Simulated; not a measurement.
# ZnCl, r2SCAN: a self-consistent calculation at fixed positions

Program: an electronic-structure code (development build), plane waves with its own PAW datasets. The cell is a known structure type with other elements put in, at an estimated volume, with no exact symmetry. It was generated, and needn't be a real material.

## Input

Lengths are in Å, energies in eV and positions fractional. Keys for the starting density, mixing and convergence are left out.

```yaml
crystal:
  lattice:
    - [3.47036445, 0.02696191, -0.01733519]
    - [0.02696191, 3.48380688, -0.02122203]
    - [-0.01733519, -0.02122203, 3.47887696]
  atoms:
    - { symbol: Zn, position: [0.483876, 0.520158, 0.482296] }
    - { symbol: Cl, position: [0.014496, 0.01113, 0.99688] }
kpoints:
  mp_grid: { grid: [5, 5, 5], shift: [0.0, 0.0, 0.0] }
magnetization:
  spin_polarized: false
scf:
  occupations: { method: gaussian, width: 0.0103 }
  lower_state_search: "off"
hamiltonian:
  pseudopotentials: { kind: paw }
  xc: r2scan
basis:
  ecutwfc: 500
```

## Result

- Free energy: -4409.5140 eV per cell, -2204.7570 eV per atom (its zero depends on the PAW datasets)
- Energy extrapolated to zero smearing: -4409.5139 eV per cell
- Valence electrons: 19
- k-points at the start of the run: 63
- Spin: not polarised

Electrons near each atom are the smooth valence density's integral over a sphere (radii in Å: Zn 1.40, Cl 1.28). The spheres may overlap, only waves up to 11 Å⁻¹ are summed, and the values aren't ionic charges.

| Atom | Electrons |
|---|---|
| Zn 1 | 10.72 |
| Cl 2 | 6.15 |

Long-wave Fourier components of the smooth valence density, as its integral over the cell times exp(-iG·r), in electrons:

| h k l | d, Å | Re | Im |
|---|---|---|---|
| 0 1 0 | 3.483 | -4.75 | 0.84 |
| 0 0 1 | 3.479 | -4.75 | -0.92 |
| 1 0 0 | 3.470 | -4.78 | -1.29 |
| 1 1 0 | 2.478 | 9.97 | -0.59 |
| 0 1 -1 | 2.476 | 9.78 | -1.99 |
| 1 0 -1 | 2.469 | 9.96 | -0.35 |
| 0 1 1 | 2.447 | 9.88 | -0.24 |
| 1 0 1 | 2.445 | 9.70 | 1.39 |
| 1 -1 0 | 2.440 | 9.66 | 1.62 |
| 1 1 -1 | 2.033 | -5.11 | 0.64 |
| 1 1 1 | 2.003 | -5.13 | -0.75 |
| 1 -1 1 | 1.999 | -4.76 | -2.16 |
| 1 -1 -1 | 1.996 | -5.09 | -0.81 |
| 0 2 0 | 1.742 | 6.27 | -1.54 |

This state isn't known to be the ground state.
